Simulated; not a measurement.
# Se6P2Hg2, a composed functional: a self-consistent calculation at fixed positions

Program: an electronic-structure code (development build), plane waves with its own PAW datasets. The cell is a known structure type with other elements put in, at an estimated volume. It was generated, and needn't be a real material.

## Input

Lengths are in Å, energies in eV and positions fractional. Keys for the starting density, mixing and convergence are left out.

```yaml
crystal:
  lattice:
    - [6.489263, 0.0, 0.0]
    - [-3.165965, 5.676445, 0.0]
    - [-2.000233, -2.031725, 6.824833]
  atoms:
    - { symbol: Se, position: [0.0761, 0.3345, 0.1901] }
    - { symbol: Se, position: [0.9239, 0.6655, 0.8099] }
    - { symbol: Se, position: [0.2883, 0.2543, 0.7368] }
    - { symbol: Se, position: [0.7117, 0.7457, 0.2632] }
    - { symbol: Se, position: [0.5024, 0.1401, 0.2804] }
    - { symbol: Se, position: [0.4976, 0.8599, 0.7196] }
    - { symbol: P, position: [0.4546, 0.4375, 0.3312] }
    - { symbol: P, position: [0.5454, 0.5625, 0.6688] }
    - { symbol: Hg, position: [0.8822, 0.2511, 0.661] }
    - { symbol: Hg, position: [0.1178, 0.7489, 0.339] }
kpoints:
  mp_grid: { grid: [4, 4, 3], shift: [0.5, 0.0, 0.5] }
magnetization:
  spin_polarized: false
scf:
  occupations: { method: fermi_dirac }
  lower_state_search: "off"
hamiltonian:
  pseudopotentials: { kind: paw }
  xc:
    exchange: { pbe: { weight: 1.0, kappa: 0.953, mu: 0.2262 } }
    correlation: pbe
basis:
  ecutwfc: 420
```

## Result

- Free energy: -62021.1900 eV per cell, -6202.1190 eV per atom (its zero depends on the PAW datasets)
- Energy extrapolated to zero smearing: -62021.1898 eV per cell
- Valence electrons: 146
- k-points at the start of the run: 24
- Spin: not polarised

Electrons near each atom are the smooth valence density's integral over a sphere (radii in Å: Se 1.40, P 1.39, Hg 1.40). The spheres may overlap, only waves up to 11 Å⁻¹ are summed, and the values aren't ionic charges.

| Atom | Electrons |
|---|---|
| Se 1 | 15.16 |
| Se 2 | 15.16 |
| Se 3 | 15.19 |
| Se 4 | 15.19 |
| Se 5 | 15.15 |
| Se 6 | 15.15 |
| P 7 | 5.39 |
| P 8 | 5.39 |
| Hg 9 | 18.56 |
| Hg 10 | 18.56 |

Long-wave Fourier components of the smooth valence density, as the integral over the cell of the density times exp(-iG·r), in electrons:

| h k l | d, Å | Re | Im |
|---|---|---|---|
| 0 0 1 | 6.825 | -20.2 | 0.00 |
| 1 -1 0 | 5.571 | -8.28 | 0.00 |
| 0 1 0 | 5.441 | -3.95 | 0.00 |
| 1 0 0 | 5.260 | 8.53 | 0.00 |
| 1 0 -1 | 5.207 | 10.4 | 0.00 |
| 0 1 -1 | 5.007 | -15.7 | 0.00 |
| 1 -1 -1 | 4.549 | 19.2 | 0.00 |
| 1 -1 1 | 4.115 | -0.53 | 0.00 |
| 0 1 1 | 3.763 | 3.86 | 0.00 |
| 1 0 1 | 3.573 | -0.16 | 0.00 |
| 1 0 -2 | 3.523 | -1.19 | 0.00 |
| 0 0 2 | 3.412 | -75.9 | 0.00 |
| 0 1 -2 | 3.353 | 31.4 | 0.00 |
| 1 1 -1 | 3.279 | -32.8 | 0.00 |

This state isn't known to be the ground state.
